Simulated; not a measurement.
# Se4Cu2BiSn, PBEsol with spin-orbit coupling: a self-consistent calculation at fixed positions

Program: an electronic-structure code (development build), plane waves with its own PAW datasets. The cell is a crystal's, with a point defect. It was generated, and needn't be a real material.

## Input

Lengths are in Å, energies in eV and positions fractional. Keys for the starting density, mixing and convergence are left out.

```yaml
crystal:
  lattice:
    - [-0.001047, 5.933779, 0.000445]
    - [5.933707, -0.001047, 0.001119]
    - [2.965236, 2.965931, -5.797623]
  atoms:
    - { symbol: Se, position: [0.364522, 0.338277, 0.738748] }
    - { symbol: Se, position: [0.576912, 0.105523, 0.263398] }
    - { symbol: Se, position: [0.897293, 0.829169, 0.697846] }
    - { symbol: Se, position: [0.143263, 0.572669, 0.249665] }
    - { symbol: Cu, position: [0.487399, 0.513665, 0.949168] }
    - { symbol: Bi, position: [0.022201, 0.050796, 0.994107] }
    - { symbol: Cu, position: [0.707906, 0.209379, 0.474386] }
    - { symbol: Sn, position: [0.272721, 0.780689, 0.540321] }
kpoints:
  mp_grid: { grid: [4, 4, 3], shift: [0.0, 0.0, 0.0] }
magnetization:
  noncollinear: true
  spin_orbit: true
scf:
  occupations: { method: fermi_dirac }
hamiltonian:
  pseudopotentials: { kind: paw_fr }
  xc: pbesol
basis:
  ecutwfc: 420
```

## Result

- Free energy: -53105.2325 eV per cell, -6638.1541 eV per atom (its zero depends on the PAW datasets)
- Energy extrapolated to zero smearing: -53105.1775 eV per cell
- Valence electrons: 131
- k-points at the start of the run: 26
- Spin: spinor wavefunctions, with every site's spin moment under 0.01 μB

Electrons near each atom are the smooth valence density's integral over a sphere (radii in Å: Se 1.40, Cu 1.40, Bi 1.40, Sn 1.40). The spheres may overlap, only waves up to 11 Å⁻¹ are summed, and the values aren't ionic charges.

| Atom | Electrons |
|---|---|
| Se 1 | 15.53 |
| Se 2 | 15.47 |
| Se 3 | 15.38 |
| Se 4 | 14.90 |
| Cu 5 | 18.42 |
| Bi 6 | 13.18 |
| Cu 7 | 18.46 |
| Sn 8 | 12.87 |

Long-wave Fourier components of the smooth valence density, as its integral over the cell times exp(-iG·r), in electrons:

| h k l | d, Å | Re | Im |
|---|---|---|---|
| 0 0 1 | 5.798 | -6.50 | 5.21 |
| 0 1 0 | 5.283 | -1.73 | -9.71 |
| 1 0 0 | 5.283 | -13.2 | -4.11 |
| 1 0 1 | 5.282 | 3.39 | -10.7 |
| 0 1 1 | 5.282 | -22.0 | -3.41 |
| 1 -1 0 | 4.197 | 0.02 | -0.36 |
| 1 1 1 | 4.195 | 5.28 | -7.28 |
| 1 -1 1 | 3.400 | 52.3 | 55.5 |
| 1 1 0 | 3.399 | 32.5 | 45.7 |
| 1 -1 -1 | 3.399 | 34.8 | -42.5 |
| 1 1 2 | 3.398 | 55.6 | -31.0 |
| 0 1 -1 | 3.240 | -7.07 | 7.06 |
| 1 0 -1 | 3.239 | -5.57 | -10.6 |
| 1 0 2 | 3.239 | -11.2 | -4.32 |

This state isn't known to be the ground state.
